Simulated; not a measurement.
# Cl8Li6Ir, PBE: a self-consistent calculation at fixed positions

Program: an electronic-structure code (development build), plane waves with its own PAW datasets. The cell is a known structure type with other elements put in, then strained and with its atoms displaced. It was generated, and needn't be a real material.

## Input

Lengths are in Å, energies in eV and positions fractional. Keys for the starting density, mixing and convergence are left out.

```yaml
crystal:
  lattice:
    - [-0.063025, 5.040871, 5.134114]
    - [5.058899, 0.002109, 5.06898]
    - [5.147, 5.063838, -0.085992]
  atoms:
    - { symbol: Cl, position: [0.779534, 0.248038, 0.240268] }
    - { symbol: Cl, position: [0.228313, 0.766976, 0.233602] }
    - { symbol: Cl, position: [0.243946, 0.758586, 0.757212] }
    - { symbol: Cl, position: [0.748455, 0.235496, 0.7641] }
    - { symbol: Cl, position: [0.238189, 0.238909, 0.758821] }
    - { symbol: Cl, position: [0.752984, 0.745058, 0.250137] }
    - { symbol: Cl, position: [0.250786, 0.266813, 0.233786] }
    - { symbol: Cl, position: [0.750745, 0.736724, 0.757384] }
    - { symbol: Li, position: [0.490547, 0.998083, 0.00263] }
    - { symbol: Li, position: [0.520091, 0.966533, 0.516876] }
    - { symbol: Li, position: [0.023301, 0.492351, 0.493252] }
    - { symbol: Li, position: [0.030068, 0.508027, 0.988778] }
    - { symbol: Li, position: [0.508914, 0.508001, 0.993028] }
    - { symbol: Li, position: [0.996991, 0.003326, 0.509935] }
    - { symbol: Ir, position: [0.997248, 0.999485, 0.001224] }
kpoints:
  mp_grid: { grid: [3, 3, 3], shift: [0.5, 0.5, 0.0] }
magnetization:
  spin_polarized: false
scf:
  occupations: { method: fermi_dirac }
  lower_state_search: "off"
hamiltonian:
  pseudopotentials: { kind: paw }
  xc: pbe
basis:
  ecutwfc: 420
```

## Result

- Free energy: -21820.5554 eV per cell, -1454.7037 eV per atom (its zero depends on the PAW datasets)
- Energy extrapolated to zero smearing: -21820.4856 eV per cell
- Valence electrons: 91
- k-points at the start of the run: 14
- Spin: not polarised

Electrons near each atom are the smooth valence density's integral over a sphere (radii in Å: Cl 1.28, Li 1.40, Ir 1.40). The spheres may overlap, only waves up to 11 Å⁻¹ are summed, and the values aren't ionic charges.

| Atom | Electrons |
|---|---|
| Cl 1 | 6.25 |
| Cl 2 | 6.32 |
| Cl 3 | 6.29 |
| Cl 4 | 6.27 |
| Cl 5 | 6.28 |
| Cl 6 | 6.25 |
| Cl 7 | 6.28 |
| Cl 8 | 6.28 |
| Li 9 | 2.67 |
| Li 10 | 2.65 |
| Li 11 | 2.69 |
| Li 12 | 2.80 |
| Li 13 | 2.69 |
| Li 14 | 2.66 |
| Ir 15 | 15.88 |

Long-wave Fourier components of the smooth valence density, as its integral over the cell times exp(-iG·r), in electrons:

| h k l | d, Å | Re | Im |
|---|---|---|---|
| 0 0 1 | 5.975 | 17.6 | 0.43 |
| 1 0 0 | 5.939 | 17.2 | -0.20 |
| 1 1 1 | 5.844 | 15.6 | 0.40 |
| 0 1 0 | 5.841 | 15.1 | 0.63 |
| 1 1 0 | 5.143 | 9.25 | -0.55 |
| 0 1 1 | 5.133 | 9.25 | 0.26 |
| 1 0 1 | 5.051 | 9.31 | -2.29 |
| 1 0 -1 | 3.688 | 7.89 | 0.52 |
| 0 1 -1 | 3.611 | 7.87 | -1.25 |
| 1 1 2 | 3.609 | 7.84 | 0.74 |
| 2 1 1 | 3.597 | 7.77 | -1.73 |
| 1 -1 0 | 3.592 | 8.02 | 1.13 |
| 1 2 1 | 3.581 | 7.52 | 1.06 |
| 1 1 -1 | 3.126 | 10.3 | 0.33 |

This state isn't known to be the ground state.
